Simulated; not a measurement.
# ReF6K2, PBE: a self-consistent calculation at fixed positions

Program: an electronic-structure code (development build), plane waves with its own PAW datasets. The cell is strained, with displaced atoms. It was generated, and needn't be a real material.

## Input

Lengths are in Å, energies in eV and positions fractional. Keys for the starting density, mixing and convergence are left out.

```yaml
crystal:
  lattice:
    - [2.88037, 5.045355, 0.015294]
    - [-2.921508, 5.069106, -0.025479]
    - [0.031771, -0.004582, 4.504843]
  atoms:
    - { symbol: Re, position: [0.978153, 0.021897, 0.976098] }
    - { symbol: F, position: [0.333056, 0.816669, 0.263055] }
    - { symbol: F, position: [0.781191, 0.380503, 0.264721] }
    - { symbol: F, position: [0.841438, 0.847713, 0.263455] }
    - { symbol: F, position: [0.164928, 0.152735, 0.779202] }
    - { symbol: F, position: [0.193656, 0.642114, 0.78423] }
    - { symbol: F, position: [0.693575, 0.159166, 0.738923] }
    - { symbol: K, position: [0.327614, 0.331374, 0.298589] }
    - { symbol: K, position: [0.627227, 0.703551, 0.73159] }
kpoints:
  mp_grid: { grid: [4, 4, 4], shift: [0.5, 0.0, 0.0] }
magnetization:
  spin_polarized: false
scf:
  occupations: { method: fermi_dirac }
  lower_state_search: "off"
hamiltonian:
  pseudopotentials: { kind: paw }
  xc: pbe
basis:
  ecutwfc: 420
```

## Result

- Free energy: -18796.8826 eV per cell, -2088.5425 eV per atom (its zero depends on the PAW datasets)
- Energy extrapolated to zero smearing: -18796.7068 eV per cell
- Valence electrons: 75
- k-points at the start of the run: 32
- Spin: not polarised

Electrons near each atom are the smooth valence density's integral over a sphere (radii in Å: Re 1.40, F 0.96, K 1.40). The spheres may overlap, only waves up to 11 Å⁻¹ are summed, and the values aren't ionic charges.

| Atom | Electrons |
|---|---|
| Re 1 | 14.09 |
| F 2 | 6.67 |
| F 3 | 6.65 |
| F 4 | 6.69 |
| F 5 | 6.78 |
| F 6 | 6.68 |
| F 7 | 6.80 |
| K 8 | 7.84 |
| K 9 | 7.86 |

Long-wave Fourier components of the smooth valence density, as the integral over the cell of the density times exp(-iG·r), in electrons:

| h k l | d, Å | Re | Im |
|---|---|---|---|
| 1 1 0 | 5.057 | 13.8 | -0.20 |
| 0 1 0 | 5.050 | 10.7 | 0.28 |
| 1 0 0 | 5.015 | 8.12 | 0.97 |
| 0 0 1 | 4.505 | 8.42 | 1.46 |
| 0 1 -1 | 3.384 | 7.99 | -4.08 |
| 1 0 1 | 3.370 | 12.5 | 0.75 |
| 1 1 -1 | 3.367 | 8.91 | -1.93 |
| 1 1 1 | 3.360 | 10.3 | 0.56 |
| 0 1 1 | 3.340 | 10.5 | 3.25 |
| 1 0 -1 | 3.333 | 9.33 | -2.18 |
| 1 2 0 | 2.925 | 7.05 | -0.22 |
| 2 1 0 | 2.905 | 6.59 | 5.08 |
| 1 -1 0 | 2.901 | 7.38 | 4.59 |
| 2 2 0 | 2.529 | -11.5 | 0.00 |

This state isn't known to be the ground state.
